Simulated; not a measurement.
# F6NaMnCs2, PBEsol: a self-consistent calculation at fixed positions

Program: an electronic-structure code (development build), plane waves with its own PAW datasets. The cell is strained, with displaced atoms. It was generated, and needn't be a real material.

## Input

Lengths are in Å, energies in eV and positions fractional. Keys for the starting density, mixing and convergence are left out.

```yaml
crystal:
  lattice:
    - [-0.038174, 4.345487, 4.385037]
    - [4.274772, -0.020206, 4.367069]
    - [4.2805, 4.333247, -0.025935]
  atoms:
    - { symbol: F, position: [0.785232, 0.223444, 0.216446] }
    - { symbol: F, position: [0.224442, 0.800641, 0.205169] }
    - { symbol: F, position: [0.207846, 0.795391, 0.788358] }
    - { symbol: F, position: [0.792225, 0.223749, 0.778126] }
    - { symbol: F, position: [0.21707, 0.220556, 0.778287] }
    - { symbol: F, position: [0.782403, 0.786174, 0.206822] }
    - { symbol: Na, position: [0.494697, 0.504476, 0.501865] }
    - { symbol: Mn, position: [0.991876, 0.013206, 0.00344] }
    - { symbol: Cs, position: [0.244626, 0.255397, 0.243141] }
    - { symbol: Cs, position: [0.746273, 0.753731, 0.751514] }
kpoints:
  mp_grid: { grid: [4, 4, 4], shift: [0.0, 0.0, 0.5] }
magnetization:
  spin_polarized: false
scf:
  occupations: { method: fermi_dirac, width: 0.0305 }
  lower_state_search: "off"
hamiltonian:
  pseudopotentials: { kind: paw }
  xc: pbesol
basis:
  ecutwfc: 420
```

## Result

- Free energy: -21327.3185 eV per cell, -2132.7319 eV per atom (its zero depends on the PAW datasets)
- Energy extrapolated to zero smearing: -21327.2657 eV per cell
- Valence electrons: 84
- k-points at the start of the run: 32
- Spin: not polarised

Electrons near each atom are the smooth valence density's integral over a sphere (radii in Å: F 0.96, Na 1.40, Mn 1.40, Cs 1.40). The spheres may overlap, only waves up to 11 Å⁻¹ are summed, and the values aren't ionic charges.

| Atom | Electrons |
|---|---|
| F 1 | 6.73 |
| F 2 | 6.70 |
| F 3 | 6.71 |
| F 4 | 6.71 |
| F 5 | 6.70 |
| F 6 | 6.69 |
| Na 7 | 8.21 |
| Mn 8 | 15.98 |
| Cs 9 | 6.71 |
| Cs 10 | 6.71 |

Long-wave Fourier components of the smooth valence density, as its integral over the cell times exp(-iG·r), in electrons:

| h k l | d, Å | Re | Im |
|---|---|---|---|
| 1 0 0 | 5.043 | 13.6 | 0.29 |
| 0 0 1 | 5.024 | 14.0 | 0.07 |
| 0 1 0 | 5.015 | 13.5 | -1.27 |
| 1 1 1 | 4.984 | 12.3 | -0.90 |
| 1 1 0 | 4.389 | 22.8 | -2.22 |
| 1 0 1 | 4.349 | 23.1 | 0.75 |
| 0 1 1 | 4.296 | 23.1 | -0.57 |
| 0 1 -1 | 3.092 | 14.6 | 0.44 |
| 2 1 1 | 3.086 | 14.1 | 1.11 |
| 1 0 -1 | 3.086 | 14.4 | 0.05 |
| 1 -1 0 | 3.068 | 14.4 | 1.36 |
| 1 2 1 | 3.055 | 13.8 | -2.35 |
| 1 1 2 | 3.045 | 14.1 | 1.06 |
| 2 1 0 | 2.647 | 1.70 | -0.34 |

This state isn't known to be the ground state.
